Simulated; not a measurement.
# Sr2Tl2, a composed functional: a self-consistent calculation at fixed positions

Program: an electronic-structure code (development build), plane waves with its own PAW datasets. The cell is strained, with displaced atoms. It was generated, and needn't be a real material.

## Input

Lengths are in Å, energies in eV and positions fractional. Keys for the starting density, mixing and convergence are left out.

```yaml
crystal:
  lattice:
    - [8.14434, 0.001146, 3.7e-05]
    - [0.000573, 4.038179, -0.004678]
    - [1.9e-05, -0.004678, 4.02457]
  atoms:
    - { symbol: Sr, position: [0.014467, 0.018172, 0.017243] }
    - { symbol: Sr, position: [0.466466, 0.956626, 0.061832] }
    - { symbol: Tl, position: [0.283216, 0.545813, 0.548061] }
    - { symbol: Tl, position: [0.76517, 0.423039, 0.43759] }
kpoints:
  mp_grid: { grid: [2, 3, 3], shift: [0, 0, 0] }
magnetization:
  spin_polarized: false
scf:
  occupations: { method: fermi_dirac }
hamiltonian:
  pseudopotentials: { kind: paw }
  xc: { exchange: pbesol, correlation: pbesol, exx: { coeff: 0.303 } }
basis:
  ecutwfc: 420
```

## Result

The hybrid ran on the mesh above. Its free energy and density were then corrected to a 3×5×5 mesh, by adding the change that a PBEsol run showed between the two meshes.

- Free energy: -29719.5408 eV per cell, -7429.8852 eV per atom (its zero depends on the PAW datasets)
- Valence electrons: 46
- k-points at the start of the run: 10
- Spin: not polarised

Electrons near each atom are the smooth valence density's integral over a sphere (radii in Å: Sr 1.40, Tl 1.40). The spheres may overlap, only waves up to 11 Å⁻¹ are summed, and the values aren't ionic charges.

| Atom | Electrons |
|---|---|
| Sr 1 | 8.01 |
| Sr 2 | 8.07 |
| Tl 3 | 11.40 |
| Tl 4 | 11.29 |

Long-wave Fourier components of the smooth valence density, as its integral over the cell times exp(-iG·r), in electrons:

| h k l | d, Å | Re | Im |
|---|---|---|---|
| 1 0 0 | 8.144 | -1.18 | -2.41 |
| 2 0 0 | 4.072 | -5.56 | 6.85 |
| 0 1 0 | 4.038 | -4.60 | -0.66 |
| 0 0 1 | 4.025 | -5.14 | -3.74 |
| 1 1 0 | 3.618 | 7.61 | -4.08 |
| 1 -1 0 | 3.618 | -5.20 | 1.84 |
| 1 0 1 | 3.608 | 6.40 | -0.80 |
| 1 0 -1 | 3.608 | -3.70 | -2.12 |
| 2 1 0 | 2.868 | 18.7 | -0.88 |
| 2 -1 0 | 2.867 | 20.2 | -4.58 |
| 2 0 1 | 2.862 | 19.7 | -4.11 |
| 2 0 -1 | 2.862 | 19.2 | -1.59 |
| 0 1 -1 | 2.854 | 20.6 | 3.27 |
| 0 1 1 | 2.847 | 17.9 | -0.05 |

This state isn't known to be the ground state.
